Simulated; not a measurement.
# C2N2O4Pb2, a composed functional: a self-consistent calculation at fixed positions

Program: an electronic-structure code (development build), plane waves with its own PAW datasets. The cell is a known structure type with other elements put in, then strained and with its atoms displaced. It was generated, and needn't be a real material.

## Input

Lengths are in Å, energies in eV and positions fractional. Keys for the starting density, mixing and convergence are left out.

```yaml
crystal:
  lattice:
    - [2.761459, 2.753961, -0.000479]
    - [2.771788, -2.764412, -0.006056]
    - [0.810453, -0.010423, -8.859126]
  atoms:
    - { symbol: C, position: [0.629308, 0.357355, 0.50311] }
    - { symbol: C, position: [0.360568, 0.635242, 0.503129] }
    - { symbol: "N", position: [0.275883, 0.273909, 0.88321] }
    - { symbol: "N", position: [0.735881, 0.728017, 0.122105] }
    - { symbol: O, position: [0.794521, 0.319784, 0.613891] }
    - { symbol: O, position: [0.686464, 0.210334, 0.390725] }
    - { symbol: O, position: [0.205988, 0.670782, 0.389279] }
    - { symbol: O, position: [0.337745, 0.794902, 0.610998] }
    - { symbol: Pb, position: [0.775967, 0.777509, 0.77515] }
    - { symbol: Pb, position: [0.224616, 0.241466, 0.224906] }
kpoints:
  mp_grid: { grid: [5, 5, 2], shift: [0.5, 0.0, 0.5] }
magnetization:
  spin_polarized: false
scf:
  occupations: { method: gaussian, width: 0.2096 }
  lower_state_search: "off"
hamiltonian:
  pseudopotentials: { kind: paw }
  xc: { exchange: b88, correlation: none }
basis:
  ecutwfc: 420
```

## Result

- Free energy: -27105.8150 eV per cell, -2710.5815 eV per atom (its zero depends on the PAW datasets)
- Energy extrapolated to zero smearing: -27105.7140 eV per cell
- Valence electrons: 70
- k-points at the start of the run: 25
- Spin: not polarised

Electrons near each atom are the smooth valence density's integral over a sphere (radii in Å: C 1.06, N 1.02, O 0.95, Pb 1.40). The spheres may overlap, only waves up to 11 Å⁻¹ are summed, and the values aren't ionic charges.

| Atom | Electrons |
|---|---|
| C 1 | 6.19 |
| C 2 | 6.27 |
| N 3 | 4.26 |
| N 4 | 4.27 |
| O 5 | 6.09 |
| O 6 | 6.11 |
| O 7 | 6.09 |
| O 8 | 6.15 |
| Pb 9 | 11.82 |
| Pb 10 | 11.81 |

Long-wave Fourier components of the smooth valence density, as its integral over the cell times exp(-iG·r), in electrons:

| h k l | d, Å | Re | Im |
|---|---|---|---|
| 0 0 1 | 8.858 | -13.9 | 0.16 |
| 0 0 2 | 4.429 | -9.05 | -0.28 |
| 0 1 0 | 3.906 | -4.38 | -0.40 |
| 1 0 0 | 3.892 | -3.39 | 0.27 |
| 0 1 1 | 3.666 | -8.26 | 1.29 |
| 1 0 1 | 3.650 | -8.01 | -0.80 |
| 0 1 -1 | 3.489 | 16.0 | -1.04 |
| 1 0 -1 | 3.482 | 16.5 | 0.43 |
| 0 1 2 | 3.032 | -2.20 | -0.17 |
| 1 0 2 | 3.021 | -2.96 | 0.13 |
| 0 0 3 | 2.953 | -6.03 | 0.24 |
| 0 1 -2 | 2.837 | -6.75 | -0.12 |
| 1 0 -2 | 2.835 | -7.73 | -0.78 |
| 1 -1 0 | 2.759 | 2.80 | 1.32 |

This state isn't known to be the ground state.
